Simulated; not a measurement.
# S8Pd4, r2SCAN: a self-consistent calculation at fixed positions

Program: an electronic-structure code (development build), plane waves with its own PAW datasets. The cell matches entry 2310589 of the Crystallography Open Database, at 1.048 times its volume per atom.

## Input

Lengths are in Å, energies in eV and positions fractional. Keys for the starting density, mixing and convergence are left out.

```yaml
crystal:
  lattice:
    - [5.54591087, 0.0, 0.0]
    - [0.0, 5.62818537, 0.0]
    - [0.0, 0.0, 7.6494972]
  atoms:
    - { symbol: S, position: [0.107, 0.112, 0.425] }
    - { symbol: S, position: [0.393, 0.888, 0.925] }
    - { symbol: S, position: [0.607, 0.388, 0.575] }
    - { symbol: S, position: [0.893, 0.612, 0.075] }
    - { symbol: S, position: [0.893, 0.888, 0.575] }
    - { symbol: S, position: [0.607, 0.112, 0.075] }
    - { symbol: S, position: [0.393, 0.612, 0.425] }
    - { symbol: S, position: [0.107, 0.388, 0.925] }
    - { symbol: Pd, position: [0.0, 0.0, 0.0] }
    - { symbol: Pd, position: [0.5, 0.0, 0.5] }
    - { symbol: Pd, position: [0.5, 0.5, 0.0] }
    - { symbol: Pd, position: [0.0, 0.5, 0.5] }
kpoints:
  mp_grid: { grid: [3, 3, 3], shift: [0.0, 0.5, 0.0] }
magnetization:
  spin_polarized: false
scf:
  occupations: { method: fermi_dirac }
  lower_state_search: "off"
hamiltonian:
  pseudopotentials: { kind: paw }
  xc: r2scan
basis:
  ecutwfc: 500
```

## Result

- Free energy: -35193.6084 eV per cell, -2932.8007 eV per atom (its zero depends on the PAW datasets)
- Energy extrapolated to zero smearing: -35193.5887 eV per cell
- Valence electrons: 120
- k-points at the start of the run: 8
- Spin: not polarised

Electrons near each atom are the smooth valence density's integral over a sphere (radii in Å: S 1.32, Pd 1.40). The spheres may overlap, only waves up to 11 Å⁻¹ are summed, and the values aren't ionic charges.

| Atom | Electrons |
|---|---|
| S 1 | 5.51 |
| S 2 | 5.51 |
| S 3 | 5.51 |
| S 4 | 5.51 |
| S 5 | 5.51 |
| S 6 | 5.51 |
| S 7 | 5.51 |
| S 8 | 5.51 |
| Pd 9 | 17.51 |
| Pd 10 | 17.51 |
| Pd 11 | 17.51 |
| Pd 12 | 17.51 |

Long-wave Fourier components of the smooth valence density, as its integral over the cell times exp(-iG·r), in electrons:

| h k l | d, Å | Re | Im |
|---|---|---|---|
| 0 0 2 | 3.825 | 70.4 | 0.00 |
| 1 1 1 | 3.510 | 38.4 | 0.00 |
| 1 1 -1 | 3.510 | 38.4 | 0.00 |
| 1 -1 1 | 3.510 | 38.4 | 0.00 |
| 1 -1 -1 | 3.510 | 38.4 | 0.00 |
| 1 0 2 | 3.149 | 10.8 | 0.00 |
| 1 0 -2 | 3.149 | -10.8 | 0.00 |
| 0 2 0 | 2.814 | 47.4 | 0.00 |
| 2 0 0 | 2.773 | 47.8 | 0.00 |
| 1 1 2 | 2.748 | 7.07 | 0.00 |
| 1 1 -2 | 2.748 | -7.07 | 0.00 |
| 1 -1 2 | 2.748 | -7.07 | 0.00 |
| 1 -1 -2 | 2.748 | 7.07 | 0.00 |
| 0 2 1 | 2.641 | -7.27 | 0.00 |

This state isn't known to be the ground state.
